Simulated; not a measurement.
# La2Fe2As2H2, PBE with spin-orbit coupling: a self-consistent calculation at fixed positions

Program: an electronic-structure code (development build), plane waves with its own PAW datasets. The cell is a known structure type with other elements put in, at an estimated volume. It was generated, and needn't be a real material.

## Input

Lengths are in Å, energies in eV and positions fractional. Keys for the starting density, mixing and convergence are left out.

```yaml
crystal:
  lattice:
    - [4.024414, 0.0, 0.0]
    - [0.0, 4.024414, 0.0]
    - [0.0, 0.0, 8.717255]
  atoms:
    - { symbol: La, position: [0.25, 0.25, 0.14154] }
    - { symbol: La, position: [0.75, 0.75, 0.85846] }
    - { symbol: Fe, position: [0.75, 0.25, 0.5] }
    - { symbol: Fe, position: [0.25, 0.75, 0.5] }
    - { symbol: As, position: [0.25, 0.25, 0.6512] }
    - { symbol: As, position: [0.75, 0.75, 0.3488] }
    - { symbol: H, position: [0.75, 0.25, 0.0] }
    - { symbol: H, position: [0.25, 0.75, 0.0] }
kpoints:
  mp_grid: { grid: [5, 5, 2], shift: [0.5, 0.5, 0.5] }
magnetization:
  noncollinear: true
  spin_orbit: true
scf:
  occupations: { method: methfessel_paxton, width: 0.0352 }
hamiltonian:
  pseudopotentials: { kind: paw_fr }
  xc: pbe
total_charge: 2
basis:
  ecutwfc: 420
```

## Result

- Free energy: -31245.2814 eV per cell, -3905.6602 eV per atom (its zero depends on the PAW datasets)
- Energy extrapolated to zero smearing: -31245.2813 eV per cell
- Valence electrons: 84
- k-points at the start of the run: 6
- Spin: spinor wavefunctions, with every site's spin moment under 0.01 μB

Electrons near each atom are the smooth valence density's integral over a sphere (radii in Å: La 1.40, Fe 1.40, As 1.40, H 0.66). The spheres may overlap, only waves up to 11 Å⁻¹ are summed, and the values aren't ionic charges.

| Atom | Electrons |
|---|---|
| La 1 | 8.01 |
| La 2 | 8.01 |
| Fe 3 | 15.59 |
| Fe 4 | 15.59 |
| As 5 | 14.13 |
| As 6 | 14.13 |
| H 7 | 0.69 |
| H 8 | 0.69 |

Long-wave Fourier components of the smooth valence density, as its integral over the cell times exp(-iG·r), in electrons:

| h k l | d, Å | Re | Im |
|---|---|---|---|
| 0 0 1 | 8.717 | -33.2 | 0.00 |
| 0 0 2 | 4.359 | 18.2 | 0.00 |
| 0 1 1 | 3.654 | 10.1 | 0.00 |
| 0 1 -1 | 3.654 | -10.1 | 0.00 |
| 1 0 1 | 3.654 | 10.1 | 0.00 |
| 1 0 -1 | 3.654 | -10.1 | 0.00 |
| 0 1 2 | 2.957 | -26.3 | 0.00 |
| 0 1 -2 | 2.957 | 26.3 | 0.00 |
| 1 0 2 | 2.957 | -26.3 | 0.00 |
| 1 0 -2 | 2.957 | 26.3 | 0.00 |
| 0 0 3 | 2.906 | -8.69 | 0.00 |
| 1 1 0 | 2.846 | -3.07 | 0.00 |
| 1 -1 0 | 2.846 | 3.07 | 0.00 |
| 1 1 1 | 2.705 | -13.3 | 0.00 |

A later search on this cell and these settings reached a state 56 meV per atom lower, so the state above isn't the ground state.
